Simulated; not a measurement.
# F6FeSn, r2SCAN +U: a self-consistent calculation at fixed positions

Program: an electronic-structure code (development build), plane waves with its own PAW datasets. The cell matches entry 1537432 of the Crystallography Open Database, at 1.022 times its volume per atom.

## Input

Lengths are in Å, energies in eV and positions fractional. Keys for the starting density, mixing and convergence are left out.

```yaml
crystal:
  lattice:
    - [2.65406595, 1.53232775, 4.72158836]
    - [-2.65406595, 1.53232775, 4.72158836]
    - [0.0, -3.06465549, 4.72158836]
  atoms:
    - { symbol: F, position: [0.421, 0.809, 0.019] }
    - { symbol: F, position: [0.019, 0.421, 0.809] }
    - { symbol: F, position: [0.809, 0.019, 0.421] }
    - { symbol: F, position: [0.579, 0.191, 0.981] }
    - { symbol: F, position: [0.981, 0.579, 0.191] }
    - { symbol: F, position: [0.191, 0.981, 0.579] }
    - { symbol: Fe, position: [0.5, 0.5, 0.5] }
    - { symbol: Sn, position: [0.0, 0.0, 0.0] }
kpoints:
  mp_grid: { grid: [4, 4, 4], shift: [0.0, 0.0, 0.0] }
magnetization:
  spin_polarized: true
scf:
  occupations: { method: cold, width: 0.0391 }
hamiltonian:
  pseudopotentials: { kind: paw }
  xc: r2scan
  hubbard:
    projectors: all-electron-ortho-atomic
    sites: [{ species: Fe, l: d, u_eff: 6.82 }]
total_charge: 1
basis:
  ecutwfc: 500
```

## Result

- Free energy: -15385.3672 eV per cell, -1923.1709 eV per atom (its zero depends on the PAW datasets)
- Energy extrapolated to zero smearing: -15385.3672 eV per cell
- Valence electrons: 71
- k-points at the start of the run: 36 (the crystal's symmetry wasn't imposed)
- Spin: collinear
- Total spin moment of the cell: about 5.0 μB

Electrons near each atom are the smooth valence density's integral over a sphere (radii in Å: F 0.96, Fe 1.40, Sn 1.40). The spheres may overlap, only waves up to 11 Å⁻¹ are summed, and the values aren't ionic charges. The spin moments are the program's own, from other spheres that don't overlap.

| Atom | Electrons | Spin moment, μB |
|---|---|---|
| F 1 | 6.66 | 0.05 |
| F 2 | 6.66 | 0.05 |
| F 3 | 6.66 | 0.05 |
| F 4 | 6.66 | 0.05 |
| F 5 | 6.66 | 0.05 |
| F 6 | 6.66 | 0.05 |
| Fe 7 | 13.81 | 4.51 |
| Sn 8 | 12.44 | 0.00 |

Eigenvalues of the Hubbard occupation matrices (spin up; spin down):

- Fe 7 3d: 0.99 0.99 0.99 0.99 0.99; 0.02 0.02 0.02 0.17 0.17

Long-wave Fourier components of the smooth valence density, as its integral over the cell times exp(-iG·r), in electrons:

| h k l | d, Å | Re | Im |
|---|---|---|---|
| 1 1 1 | 4.722 | -2.23 | 0.00 |
| 0 0 1 | 4.372 | 3.51 | 0.00 |
| 0 1 0 | 4.372 | 3.51 | 0.00 |
| 1 0 0 | 4.372 | 3.51 | 0.00 |
| 1 1 0 | 3.856 | 17.3 | 0.00 |
| 0 1 1 | 3.856 | 17.3 | 0.00 |
| 1 0 1 | 3.856 | 17.3 | 0.00 |
| 1 1 2 | 2.805 | 21.6 | 0.00 |
| 1 2 1 | 2.805 | 21.6 | 0.00 |
| 2 1 1 | 2.805 | 21.6 | 0.00 |
| 0 1 -1 | 2.654 | 3.84 | 0.00 |
| 1 0 -1 | 2.654 | 3.84 | 0.00 |
| 1 -1 0 | 2.654 | 3.84 | 0.00 |
| 2 2 1 | 2.412 | -7.58 | 0.00 |

This state isn't known to be the ground state.
